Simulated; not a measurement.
# Mn8Br16, r2SCAN: a self-consistent calculation at fixed positions

Program: an electronic-structure code (development build), plane waves with its own PAW datasets. The cell is strained, with displaced atoms. It was generated, and needn't be a real material.

## Input

Lengths are in Å, energies in eV and positions fractional. Keys for the starting density, mixing and convergence are left out.

```yaml
crystal:
  lattice:
    - [7.527098, -0.019585, -0.00338]
    - [-3.783249, 6.428904, 6.215798]
    - [3.777771, -6.104525, 5.865692]
  atoms:
    - { symbol: Mn, position: [0.003576, 0.003297, 0.999665] }
    - { symbol: Mn, position: [0.997168, 0.496899, 0.502355] }
    - { symbol: Mn, position: [0.006465, 0.760881, 0.252053] }
    - { symbol: Mn, position: [0.009782, 0.257283, 0.745497] }
    - { symbol: Mn, position: [0.496905, 0.998875, 0.994486] }
    - { symbol: Mn, position: [0.494848, 0.500298, 0.498089] }
    - { symbol: Mn, position: [0.509952, 0.750965, 0.246856] }
    - { symbol: Mn, position: [0.51054, 0.243801, 0.744004] }
    - { symbol: Br, position: [0.162464, 0.792583, 0.463921] }
    - { symbol: Br, position: [0.164364, 0.288953, 0.957728] }
    - { symbol: Br, position: [0.169527, 0.040096, 0.211547] }
    - { symbol: Br, position: [0.164091, 0.533668, 0.705282] }
    - { symbol: Br, position: [0.669204, 0.790332, 0.453835] }
    - { symbol: Br, position: [0.664653, 0.288877, 0.964756] }
    - { symbol: Br, position: [0.661843, 0.042593, 0.205746] }
    - { symbol: Br, position: [0.670772, 0.546805, 0.701727] }
    - { symbol: Br, position: [0.335823, 0.455423, 0.295264] }
    - { symbol: Br, position: [0.316285, 0.953418, 0.798832] }
    - { symbol: Br, position: [0.340118, 0.710864, 0.040319] }
    - { symbol: Br, position: [0.340902, 0.205713, 0.529193] }
    - { symbol: Br, position: [0.83092, 0.458761, 0.294024] }
    - { symbol: Br, position: [0.834915, 0.968898, 0.794435] }
    - { symbol: Br, position: [0.839787, 0.708828, 0.036517] }
    - { symbol: Br, position: [0.83171, 0.204179, 0.544295] }
kpoints:
  mp_grid: { grid: [3, 2, 2], shift: [0.5, 0.5, 0.5] }
magnetization:
  spin_polarized: false
scf:
  occupations: { method: fermi_dirac, width: 0.0247 }
  lower_state_search: "off"
hamiltonian:
  pseudopotentials: { kind: paw }
  xc: r2scan
basis:
  ecutwfc: 500
```

## Result

- Free energy: -75919.5018 eV per cell, -3163.3126 eV per atom (its zero depends on the PAW datasets)
- Energy extrapolated to zero smearing: -75919.4033 eV per cell
- Valence electrons: 232
- k-points at the start of the run: 6
- Spin: not polarised

Electrons near each atom are the smooth valence density's integral over a sphere (radii in Å: Mn 1.40, Br 1.40). The spheres may overlap, only waves up to 11 Å⁻¹ are summed, and the values aren't ionic charges.

| Atom | Electrons |
|---|---|
| Mn 1 | 14.18 |
| Mn 2 | 14.15 |
| Mn 3 | 14.15 |
| Mn 4 | 14.18 |
| Mn 5 | 14.19 |
| Mn 6 | 14.20 |
| Mn 7 | 14.11 |
| Mn 8 | 14.08 |
| Br 9 | 6.10 |
| Br 10 | 6.11 |
| Br 11 | 6.13 |
| Br 12 | 6.15 |
| Br 13 | 6.13 |
| Br 14 | 6.11 |
| Br 15 | 6.11 |
| Br 16 | 6.11 |
| Br 17 | 6.13 |
| Br 18 | 6.14 |
| Br 19 | 6.11 |
| Br 20 | 6.10 |
| Br 21 | 6.11 |
| Br 22 | 6.13 |
| Br 23 | 6.11 |
| Br 24 | 6.14 |

Long-wave Fourier components of the smooth valence density, as its integral over the cell times exp(-iG·r), in electrons:

| h k l | d, Å | Re | Im |
|---|---|---|---|
| 0 1 0 | 8.929 | 1.58 | -0.81 |
| 0 0 1 | 8.455 | -1.04 | 0.06 |
| 1 -1 1 | 6.463 | -1.53 | -2.91 |
| 1 0 0 | 6.433 | 0.36 | -0.31 |
| 1 -1 0 | 6.388 | 0.11 | -0.50 |
| 1 0 1 | 6.385 | 0.02 | 1.04 |
| 0 1 -1 | 6.250 | 1.39 | 1.79 |
| 0 1 1 | 6.034 | 108 | 0.38 |
| 1 -2 1 | 4.544 | 0.67 | 0.18 |
| 1 1 0 | 4.522 | -0.16 | -1.02 |
| 1 -2 0 | 4.475 | -1.12 | -5.09 |
| 0 2 0 | 4.464 | 0.27 | 1.65 |
| 1 1 1 | 4.463 | 0.39 | -3.06 |
| 1 -1 2 | 4.413 | 0.80 | 0.92 |

This state isn't known to be the ground state.
